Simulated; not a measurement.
# Si6Ni3Nd2, PBE: a self-consistent calculation at fixed positions

Program: an electronic-structure code (development build), plane waves with its own PAW datasets. The cell is a known structure type with other elements put in, then strained and with its atoms displaced. It was generated, and needn't be a real material.

## Input

Lengths are in Å, energies in eV and positions fractional. Keys for the starting density, mixing and convergence are left out.

```yaml
crystal:
  lattice:
    - [4.349981, 4.904086, 0.019456]
    - [4.710625, -5.225833, -0.036769]
    - [0.007783, -0.02255, -4.005136]
  atoms:
    - { symbol: Si, position: [0.331041, 0.317585, 0.498573] }
    - { symbol: Si, position: [0.695796, 0.682668, 0.538856] }
    - { symbol: Ni, position: [0.968618, 0.013516, 0.537196] }
    - { symbol: Si, position: [0.403369, 0.087382, 0.467428] }
    - { symbol: Si, position: [0.596201, 0.906293, 0.532791] }
    - { symbol: Si, position: [0.074902, 0.39141, 0.487099] }
    - { symbol: Si, position: [0.936688, 0.590131, 0.518163] }
    - { symbol: Ni, position: [0.20982, 0.201956, 0.990774] }
    - { symbol: Ni, position: [0.793532, 0.766555, 0.040158] }
    - { symbol: Nd, position: [0.277069, 0.742686, 0.944307] }
    - { symbol: Nd, position: [0.714993, 0.264587, 0.025874] }
kpoints:
  mp_grid: { grid: [3, 3, 5], shift: [0.5, 0.0, 0.5] }
magnetization:
  spin_polarized: false
scf:
  occupations: { method: fermi_dirac }
  lower_state_search: "off"
hamiltonian:
  pseudopotentials: { kind: paw }
  xc: pbe
basis:
  ecutwfc: 420
```

## Result

- Free energy: -35978.8270 eV per cell, -3270.8025 eV per atom (its zero depends on the PAW datasets)
- Energy extrapolated to zero smearing: -35978.2170 eV per cell
- Valence electrons: 106
- k-points at the start of the run: 23
- Spin: not polarised

Electrons near each atom are the smooth valence density's integral over a sphere (radii in Å: Si 1.40, Ni 1.38, Nd 1.40). The spheres may overlap, only waves up to 11 Å⁻¹ are summed, and the values aren't ionic charges.

| Atom | Electrons |
|---|---|
| Si 1 | 4.76 |
| Si 2 | 4.95 |
| Ni 3 | 17.39 |
| Si 4 | 4.58 |
| Si 5 | 4.56 |
| Si 6 | 4.63 |
| Si 7 | 4.68 |
| Ni 8 | 17.83 |
| Ni 9 | 17.93 |
| Nd 10 | 11.56 |
| Nd 11 | 11.54 |

Long-wave Fourier components of the smooth valence density, as its integral over the cell times exp(-iG·r), in electrons:

| h k l | d, Å | Re | Im |
|---|---|---|---|
| 0 1 0 | 6.992 | 19.7 | -0.93 |
| 1 0 0 | 6.514 | 18.8 | 3.12 |
| 1 -1 0 | 5.055 | 28.3 | -0.14 |
| 1 1 0 | 4.522 | -5.74 | -0.62 |
| 0 0 1 | 4.005 | 20.1 | 2.77 |
| 0 2 0 | 3.496 | -27.0 | -6.87 |
| 0 1 1 | 3.490 | -8.21 | 4.16 |
| 0 1 -1 | 3.460 | -7.87 | -1.86 |
| 1 0 -1 | 3.419 | -14.9 | -5.18 |
| 1 0 1 | 3.405 | -1.67 | -0.65 |
| 2 0 0 | 3.257 | -23.6 | 5.52 |
| 1 -2 0 | 3.234 | 20.9 | 4.70 |
| 1 -1 -1 | 3.156 | 3.74 | -6.85 |
| 1 -1 1 | 3.123 | -1.30 | -7.89 |

This state isn't known to be the ground state.
